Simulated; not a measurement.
# O3CoNd, PBE: a self-consistent calculation at fixed positions

Program: an electronic-structure code (development build), plane waves with its own PAW datasets. The cell matches entry 4124854 of the Crystallography Open Database, at 0.973 times its volume per atom.

## Input

Lengths are in Å, energies in eV and positions fractional. Keys for the starting density, mixing and convergence are left out.

```yaml
crystal:
  lattice:
    - [3.735867, 0.0, 0.0]
    - [0.0, 3.735867, 0.0]
    - [0.0, 0.0, 3.735867]
  atoms:
    - { symbol: O, position: [0.5, 0.5, 0.0] }
    - { symbol: O, position: [0.0, 0.5, 0.5] }
    - { symbol: O, position: [0.5, 0.0, 0.5] }
    - { symbol: Co, position: [0.5, 0.5, 0.5] }
    - { symbol: Nd, position: [0.0, 0.0, 0.0] }
kpoints:
  mp_grid: { grid: [5, 5, 5], shift: [0.5, 0.5, 0.5] }
magnetization:
  spin_polarized: false
scf:
  occupations: { method: fermi_dirac }
  lower_state_search: "off"
hamiltonian:
  pseudopotentials: { kind: paw }
  xc: pbe
basis:
  ecutwfc: 420
```

## Result

- Free energy: -14160.8126 eV per cell, -2832.1625 eV per atom (its zero depends on the PAW datasets)
- Energy extrapolated to zero smearing: -14160.5089 eV per cell
- Valence electrons: 49
- k-points at the start of the run: 10
- Spin: not polarised

Electrons near each atom are the smooth valence density's integral over a sphere (radii in Å: O 0.95, Co 1.39, Nd 1.40). The spheres may overlap, only waves up to 11 Å⁻¹ are summed, and the values aren't ionic charges.

| Atom | Electrons |
|---|---|
| O 1 | 5.73 |
| O 2 | 5.73 |
| O 3 | 5.73 |
| Co 4 | 18.40 |
| Nd 5 | 11.47 |

Long-wave Fourier components of the smooth valence density, as the integral over the cell of the density times exp(-iG·r), in electrons:

| h k l | d, Å | Re | Im |
|---|---|---|---|
| 0 0 1 | 3.736 | -10.4 | 0.00 |
| 0 1 0 | 3.736 | -10.4 | 0.00 |
| 1 0 0 | 3.736 | -10.4 | 0.00 |
| 0 1 1 | 2.642 | 13.0 | 0.00 |
| 0 1 -1 | 2.642 | 13.0 | 0.00 |
| 1 0 1 | 2.642 | 13.0 | 0.00 |
| 1 0 -1 | 2.642 | 13.0 | 0.00 |
| 1 1 0 | 2.642 | 13.0 | 0.00 |
| 1 -1 0 | 2.642 | 13.0 | 0.00 |
| 1 1 1 | 2.157 | 3.60 | 0.00 |
| 1 1 -1 | 2.157 | 3.60 | 0.00 |
| 1 -1 1 | 2.157 | 3.60 | 0.00 |
| 1 -1 -1 | 2.157 | 3.60 | 0.00 |
| 0 0 2 | 1.868 | 19.7 | 0.00 |

This state isn't known to be the ground state. Spin polarisation was switched off, and a magnetic state may lie much lower.
